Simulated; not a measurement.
# Ni8Tm2B2, a composed functional +U: a self-consistent calculation at fixed positions

Program: an electronic-structure code (development build), plane waves with its own PAW datasets. The cell is strained, with displaced atoms. It was generated, and needn't be a real material.

## Input

Lengths are in Å, energies in eV and positions fractional. Keys for the starting density, mixing and convergence are left out.

```yaml
crystal:
  lattice:
    - [5.00606, 0.002993, 0.006294]
    - [-2.500438, 4.377551, 0.041335]
    - [0.008777, 0.071629, 7.080678]
  atoms:
    - { symbol: Ni, position: [0.345803, 0.666414, 0.009682] }
    - { symbol: Ni, position: [0.650003, 0.341636, 0.99838] }
    - { symbol: Tm, position: [0.999374, 0.003536, 0.005934] }
    - { symbol: Ni, position: [0.528632, 0.02476, 0.297917] }
    - { symbol: Ni, position: [0.480124, 0.501178, 0.292895] }
    - { symbol: Ni, position: [0.011981, 0.498668, 0.301134] }
    - { symbol: Ni, position: [0.014237, 0.517745, 0.712301] }
    - { symbol: Ni, position: [0.504384, 0.509953, 0.701615] }
    - { symbol: Ni, position: [0.491406, 0.999684, 0.717094] }
    - { symbol: B, position: [0.288682, 0.648921, 0.492328] }
    - { symbol: B, position: [0.686333, 0.349114, 0.492591] }
    - { symbol: Tm, position: [0.015747, 0.014133, 0.498869] }
kpoints:
  mp_grid: { grid: [4, 4, 3], shift: [0.0, 0.0, 0.0] }
magnetization:
  spin_polarized: false
scf:
  occupations: { method: fermi_dirac }
hamiltonian:
  pseudopotentials: { kind: paw }
  xc: { exchange: r2scan, correlation: pbesol }
  hubbard:
    projectors: all-electron-ortho-atomic
    sites:
      - { species: Ni, l: d, u_eff: 4.62 }
      - { species: Tm, l: f, u_eff: 6.93 }
basis:
  ecutwfc: 500
```

## Result

- Free energy: -72961.5843 eV per cell, -6080.1320 eV per atom (its zero depends on the PAW datasets)
- Energy extrapolated to zero smearing: -72961.4534 eV per cell
- Valence electrons: 196
- k-points at the start of the run: 26
- Spin: not polarised

Electrons near each atom are the smooth valence density's integral over a sphere (radii in Å: Ni 1.38, Tm 1.40, B 1.15). The spheres may overlap, only waves up to 11 Å⁻¹ are summed, and the values aren't ionic charges.

| Atom | Electrons |
|---|---|
| Ni 1 | 17.74 |
| Ni 2 | 17.71 |
| Tm 3 | 20.67 |
| Ni 4 | 18.09 |
| Ni 5 | 18.15 |
| Ni 6 | 18.40 |
| Ni 7 | 18.14 |
| Ni 8 | 18.02 |
| Ni 9 | 17.94 |
| B 10 | 3.19 |
| B 11 | 3.02 |
| Tm 12 | 20.72 |

Eigenvalues of the Hubbard occupation matrices (for one spin):

- Ni 1 3d: 0.88 0.89 0.92 0.93 0.93
- Ni 2 3d: 0.87 0.89 0.92 0.93 0.93
- Tm 3 4f: 0.13 1.00 1.00 1.00 1.00 1.00 1.00
- Ni 4 3d: 0.85 0.88 0.89 0.92 0.94
- Ni 5 3d: 0.85 0.88 0.88 0.93 0.94
- Ni 6 3d: 0.85 0.87 0.89 0.93 0.93
- Ni 7 3d: 0.85 0.88 0.88 0.93 0.94
- Ni 8 3d: 0.85 0.88 0.89 0.93 0.94
- Ni 9 3d: 0.86 0.88 0.89 0.93 0.94
- Tm 12 4f: 0.12 1.00 1.00 1.00 1.00 1.00 1.00

Long-wave Fourier components of the smooth valence density, as its integral over the cell times exp(-iG·r), in electrons:

| h k l | d, Å | Re | Im |
|---|---|---|---|
| 0 0 1 | 7.080 | 1.31 | -1.40 |
| 0 1 0 | 4.378 | -13.3 | -1.37 |
| 1 0 0 | 4.348 | -13.6 | -4.27 |
| 1 -1 0 | 4.344 | -9.14 | 2.80 |
| 0 1 1 | 3.758 | -8.21 | 1.72 |
| 1 0 1 | 3.725 | -7.97 | 1.62 |
| 1 -1 -1 | 3.716 | -7.46 | 0.47 |
| 0 1 -1 | 3.691 | -0.39 | 1.43 |
| 1 -1 1 | 3.689 | 2.58 | -1.75 |
| 1 0 -1 | 3.685 | -8.95 | 2.59 |
| 0 0 2 | 3.540 | -8.28 | 1.50 |
| 0 1 2 | 2.780 | 40.1 | -1.18 |
| 1 0 2 | 2.762 | 34.3 | 0.50 |
| 1 -1 -2 | 2.755 | 41.2 | 2.82 |

This state isn't known to be the ground state.
